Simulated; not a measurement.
# IrN6Ba2V, r2SCAN with spin-orbit coupling: a self-consistent calculation at fixed positions

Program: an electronic-structure code (development build), plane waves with its own PAW datasets. The cell is a known structure type with other elements put in, at an estimated volume. It was generated, and needn't be a real material.

## Input

Lengths are in Å, energies in eV and positions fractional. Keys for the starting density, mixing and convergence are left out.

```yaml
crystal:
  lattice:
    - [0.0, 4.065596, 4.065596]
    - [4.065596, 0.0, 4.065596]
    - [4.065596, 4.065596, 0.0]
  atoms:
    - { symbol: Ir, position: [0.5, 0.5, 0.5] }
    - { symbol: "N", position: [0.7326, 0.2674, 0.2674] }
    - { symbol: "N", position: [0.2674, 0.7326, 0.2674] }
    - { symbol: "N", position: [0.2674, 0.7326, 0.7326] }
    - { symbol: "N", position: [0.7326, 0.2674, 0.7326] }
    - { symbol: "N", position: [0.2674, 0.2674, 0.7326] }
    - { symbol: "N", position: [0.7326, 0.7326, 0.2674] }
    - { symbol: Ba, position: [0.25, 0.25, 0.25] }
    - { symbol: Ba, position: [0.75, 0.75, 0.75] }
    - { symbol: V, position: [0.0, 0.0, 0.0] }
kpoints:
  mp_grid: { grid: [4, 4, 4], shift: [0.0, 0.0, 0.0] }
magnetization:
  noncollinear: true
  spin_orbit: true
scf:
  occupations: { method: fermi_dirac, width: 0.0488 }
hamiltonian:
  pseudopotentials: { kind: paw_fr }
  xc: r2scan
basis:
  ecutwfc: 500
```

## Result

- Free energy: -29050.0447 eV per cell, -2905.0045 eV per atom (its zero depends on the PAW datasets)
- Energy extrapolated to zero smearing: -29050.0198 eV per cell
- Valence electrons: 80
- k-points at the start of the run: 8
- Spin: spinor wavefunctions, with every site's spin moment under 0.01 μB

Electrons near each atom are the smooth valence density's integral over a sphere (radii in Å: Ir 1.40, N 1.02, Ba 1.40, V 1.40). The spheres may overlap, only waves up to 11 Å⁻¹ are summed, and the values aren't ionic charges.

| Atom | Electrons |
|---|---|
| Ir 1 | 17.48 |
| N 2 | 4.86 |
| N 3 | 4.86 |
| N 4 | 4.86 |
| N 5 | 4.86 |
| N 6 | 4.86 |
| N 7 | 4.86 |
| Ba 8 | 7.46 |
| Ba 9 | 7.46 |
| V 10 | 12.12 |

Long-wave Fourier components of the smooth valence density, as its integral over the cell times exp(-iG·r), in electrons:

| h k l | d, Å | Re | Im |
|---|---|---|---|
| 0 0 1 | 4.694 | -5.50 | 0.00 |
| 0 1 0 | 4.694 | -5.50 | 0.00 |
| 1 0 0 | 4.694 | -5.50 | 0.00 |
| 1 1 1 | 4.694 | -5.50 | 0.00 |
| 0 1 1 | 4.066 | 19.6 | 0.00 |
| 1 0 1 | 4.066 | 19.6 | 0.00 |
| 1 1 0 | 4.066 | 19.6 | 0.00 |
| 1 2 1 | 2.875 | 17.2 | 0.00 |
| 2 1 1 | 2.875 | 17.2 | 0.00 |
| 0 1 -1 | 2.875 | 17.2 | 0.00 |
| 1 0 -1 | 2.875 | 17.2 | 0.00 |
| 1 1 2 | 2.875 | 17.2 | 0.00 |
| 1 -1 0 | 2.875 | 17.2 | 0.00 |
| 0 1 2 | 2.452 | -0.22 | 0.00 |

A later search on this cell and these settings reached a state 8.5 meV per atom lower, so the state above isn't the ground state.
